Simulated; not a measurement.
# UB12, r2SCAN: a self-consistent calculation at fixed positions

Program: an electronic-structure code (development build), plane waves with its own PAW datasets. The cell is a known structure type with other elements put in, at an estimated volume. It was generated, and needn't be a real material.

## Input

Lengths are in Å, energies in eV and positions fractional. Keys for the starting density, mixing and convergence are left out.

```yaml
crystal:
  lattice:
    - [0.0, 3.811647, 3.811647]
    - [3.811647, 0.0, 3.811647]
    - [3.811647, 3.811647, 0.0]
  atoms:
    - { symbol: U, position: [0.0, 0.0, 0.0] }
    - { symbol: B, position: [0.83962, 0.5, 0.5] }
    - { symbol: B, position: [0.83962, 0.5, 0.16038] }
    - { symbol: B, position: [0.5, 0.83962, 0.16038] }
    - { symbol: B, position: [0.5, 0.83962, 0.5] }
    - { symbol: B, position: [0.16038, 0.5, 0.5] }
    - { symbol: B, position: [0.5, 0.16038, 0.5] }
    - { symbol: B, position: [0.5, 0.16038, 0.83962] }
    - { symbol: B, position: [0.16038, 0.5, 0.83962] }
    - { symbol: B, position: [0.16038, 0.83962, 0.5] }
    - { symbol: B, position: [0.5, 0.5, 0.83962] }
    - { symbol: B, position: [0.5, 0.5, 0.16038] }
    - { symbol: B, position: [0.83962, 0.16038, 0.5] }
kpoints:
  mp_grid: { grid: [4, 4, 4], shift: [0.0, 0.0, 0.0] }
magnetization:
  spin_polarized: false
scf:
  occupations: { method: fermi_dirac }
  lower_state_search: standard
hamiltonian:
  pseudopotentials: { kind: paw }
  xc: r2scan
basis:
  ecutwfc: 500
```

## Result

- Free energy: -15981.0057 eV per cell, -1229.3081 eV per atom (its zero depends on the PAW datasets)
- Energy extrapolated to zero smearing: -15980.9514 eV per cell
- Valence electrons: 50
- k-points at the start of the run: 8
- Spin: not polarised

Electrons near each atom are the smooth valence density's integral over a sphere (radii in Å: U 1.40, B 1.15). The spheres may overlap, only waves up to 11 Å⁻¹ are summed, and the values aren't ionic charges.

| Atom | Electrons |
|---|---|
| U 1 | 10.87 |
| B 2 | 3.34 |
| B 3 | 3.34 |
| B 4 | 3.34 |
| B 5 | 3.34 |
| B 6 | 3.34 |
| B 7 | 3.34 |
| B 8 | 3.34 |
| B 9 | 3.34 |
| B 10 | 3.34 |
| B 11 | 3.34 |
| B 12 | 3.34 |
| B 13 | 3.34 |

Long-wave Fourier components of the smooth valence density, as the integral over the cell of the density times exp(-iG·r), in electrons:

| h k l | d, Å | Re | Im |
|---|---|---|---|
| 0 1 0 | 4.401 | 2.90 | 0.00 |
| 1 0 0 | 4.401 | 2.90 | 0.00 |
| 0 0 1 | 4.401 | 2.90 | 0.00 |
| 1 1 1 | 4.401 | 2.90 | 0.00 |
| 1 1 0 | 3.812 | 6.92 | 0.00 |
| 0 1 1 | 3.812 | 6.92 | 0.00 |
| 1 0 1 | 3.812 | 6.92 | 0.00 |
| 1 -1 0 | 2.695 | 0.66 | 0.00 |
| 1 2 1 | 2.695 | 0.66 | 0.00 |
| 2 1 1 | 2.695 | 0.66 | 0.00 |
| 0 1 -1 | 2.695 | 0.66 | 0.00 |
| 1 0 -1 | 2.695 | 0.66 | 0.00 |
| 1 1 2 | 2.695 | 0.66 | 0.00 |
| 0 2 1 | 2.299 | 5.36 | 0.00 |

This state isn't known to be the ground state.
